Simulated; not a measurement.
# SbMn2Na3O6, PBE: a self-consistent calculation at fixed positions

Program: an electronic-structure code (development build), plane waves with its own PAW datasets. The cell is disordered. It was generated, and needn't be a real material.

## Input

Lengths are in Å, energies in eV and positions fractional. Keys for the starting density, mixing and convergence are left out.

```yaml
crystal:
  lattice:
    - [5.204578, -1.070247, 0.721142]
    - [-0.207217, 5.524275, 0.0909]
    - [-0.374114, 0.093527, 5.431366]
  atoms:
    - { symbol: Sb, position: [0.581261, 0.766069, 0.60405] }
    - { symbol: Mn, position: [0.768352, 0.179481, 0.893687] }
    - { symbol: Mn, position: [0.15166, 0.82171, 0.362382] }
    - { symbol: Na, position: [0.739547, 0.363427, 0.415889] }
    - { symbol: Na, position: [0.219811, 0.413853, 0.101197] }
    - { symbol: Na, position: [0.211765, 0.951703, 0.851327] }
    - { symbol: O, position: [0.786747, 0.801227, 0.985965] }
    - { symbol: O, position: [0.217337, 0.461617, 0.657833] }
    - { symbol: O, position: [0.454382, 0.109667, 0.175719] }
    - { symbol: O, position: [0.58279, 0.678029, 0.225303] }
    - { symbol: O, position: [0.937299, 0.046206, 0.565228] }
    - { symbol: O, position: [0.769166, 0.979429, 0.26833] }
kpoints:
  mp_grid: { grid: [4, 4, 4], shift: [0.0, 0.5, 0.0] }
magnetization:
  spin_polarized: false
scf:
  occupations: { method: fermi_dirac }
  lower_state_search: "off"
hamiltonian:
  pseudopotentials: { kind: paw }
  xc: pbe
basis:
  ecutwfc: 420
```

## Result

- Free energy: -22127.5202 eV per cell, -1843.9600 eV per atom (its zero depends on the PAW datasets)
- Energy extrapolated to zero smearing: -22127.2521 eV per cell
- Valence electrons: 108
- k-points at the start of the run: 32
- Spin: not polarised

Electrons near each atom are the smooth valence density's integral over a sphere (radii in Å: Sb 1.40, Mn 1.40, Na 1.40, O 0.95). The spheres may overlap, only waves up to 11 Å⁻¹ are summed, and the values aren't ionic charges.

| Atom | Electrons |
|---|---|
| Sb 1 | 13.25 |
| Mn 2 | 14.22 |
| Mn 3 | 14.12 |
| Na 4 | 8.55 |
| Na 5 | 8.44 |
| Na 6 | 8.56 |
| O 7 | 5.49 |
| O 8 | 5.45 |
| O 9 | 5.52 |
| O 10 | 5.56 |
| O 11 | 5.57 |
| O 12 | 5.52 |

Long-wave Fourier components of the smooth valence density, as its integral over the cell times exp(-iG·r), in electrons:

| h k l | d, Å | Re | Im |
|---|---|---|---|
| 0 0 1 | 5.426 | -3.72 | -5.06 |
| 0 1 0 | 5.369 | 17.0 | 8.71 |
| 1 0 0 | 5.199 | -0.68 | 9.02 |
| 1 -1 0 | 4.274 | -3.16 | 12.6 |
| 0 1 1 | 3.921 | 8.52 | -11.4 |
| 1 0 1 | 3.902 | -3.68 | 1.80 |
| 0 1 -1 | 3.720 | -0.96 | -17.7 |
| 1 0 -1 | 3.622 | 3.22 | -1.80 |
| 1 -1 1 | 3.390 | -11.7 | 3.12 |
| 1 1 0 | 3.359 | 14.2 | 1.67 |
| 1 -1 -1 | 3.326 | 10.5 | 1.66 |
| 1 1 1 | 2.966 | -2.66 | 12.2 |
| 1 1 -1 | 2.758 | -15.7 | 8.69 |
| 0 0 2 | 2.713 | 0.79 | 7.10 |

This state isn't known to be the ground state.
